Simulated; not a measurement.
# Ca2Mg4As4, r2SCAN: a self-consistent calculation at fixed positions

Program: an electronic-structure code (development build), plane waves with its own PAW datasets. The cell is strained, with displaced atoms. It was generated, and needn't be a real material.

## Input

Lengths are in Å, energies in eV and positions fractional. Keys for the starting density, mixing and convergence are left out.

```yaml
crystal:
  lattice:
    - [6.688622, 3.674103, 0.117459]
    - [-2.277605, 3.757353, 0.012205]
    - [0.086459, 0.073071, 6.953255]
  atoms:
    - { symbol: Ca, position: [0.007966, 0.991005, 0.011474] }
    - { symbol: Ca, position: [0.514259, 0.50598, 0.978939] }
    - { symbol: Mg, position: [0.173435, 0.530673, 0.643259] }
    - { symbol: Mg, position: [0.645822, 0.989333, 0.611543] }
    - { symbol: Mg, position: [0.330479, 0.007635, 0.371611] }
    - { symbol: Mg, position: [0.817384, 0.464882, 0.334046] }
    - { symbol: As, position: [0.158725, 0.478029, 0.308894] }
    - { symbol: As, position: [0.640047, 0.028434, 0.248976] }
    - { symbol: As, position: [0.372459, 0.031426, 0.751583] }
    - { symbol: As, position: [0.837243, 0.509844, 0.714557] }
kpoints:
  mp_grid: { grid: [3, 4, 3], shift: [0.0, 0.5, 0.5] }
magnetization:
  spin_polarized: false
scf:
  occupations: { method: fermi_dirac }
  lower_state_search: "off"
hamiltonian:
  pseudopotentials: { kind: paw }
  xc: r2scan
basis:
  ecutwfc: 500
```

## Result

- Free energy: -30816.6283 eV per cell, -3081.6628 eV per atom (its zero depends on the PAW datasets)
- Energy extrapolated to zero smearing: -30816.6282 eV per cell
- Valence electrons: 120
- k-points at the start of the run: 18
- Spin: not polarised

Electrons near each atom are the smooth valence density's integral over a sphere (radii in Å: Ca 1.40, Mg 1.40, As 1.40). The spheres may overlap, only waves up to 11 Å⁻¹ are summed, and the values aren't ionic charges.

| Atom | Electrons |
|---|---|
| Ca 1 | 8.31 |
| Ca 2 | 8.42 |
| Mg 3 | 9.11 |
| Mg 4 | 9.21 |
| Mg 5 | 9.12 |
| Mg 6 | 9.09 |
| As 7 | 14.34 |
| As 8 | 14.36 |
| As 9 | 14.35 |
| As 10 | 14.22 |

Long-wave Fourier components of the smooth valence density, as the integral over the cell of the density times exp(-iG·r), in electrons:

| h k l | d, Å | Re | Im |
|---|---|---|---|
| 1 0 0 | 7.622 | -5.83 | 0.79 |
| 0 0 1 | 6.951 | -14.3 | -0.28 |
| 1 0 1 | 5.218 | -0.57 | -0.04 |
| 1 0 -1 | 5.057 | -2.67 | 5.14 |
| 0 1 0 | 4.390 | 0.02 | -5.01 |
| 1 -1 0 | 3.876 | -30.0 | -3.74 |
| 2 0 0 | 3.811 | -15.4 | -3.38 |
| 1 1 0 | 3.735 | -29.3 | 1.14 |
| 0 1 1 | 3.723 | -1.13 | -1.15 |
| 0 1 -1 | 3.700 | 9.32 | 2.75 |
| 0 0 2 | 3.475 | -32.8 | 2.89 |
| 1 -1 1 | 3.400 | 42.2 | -1.13 |
| 2 0 1 | 3.387 | 2.26 | 5.88 |
| 1 -1 -1 | 3.371 | 8.81 | -5.29 |

This state isn't known to be the ground state.
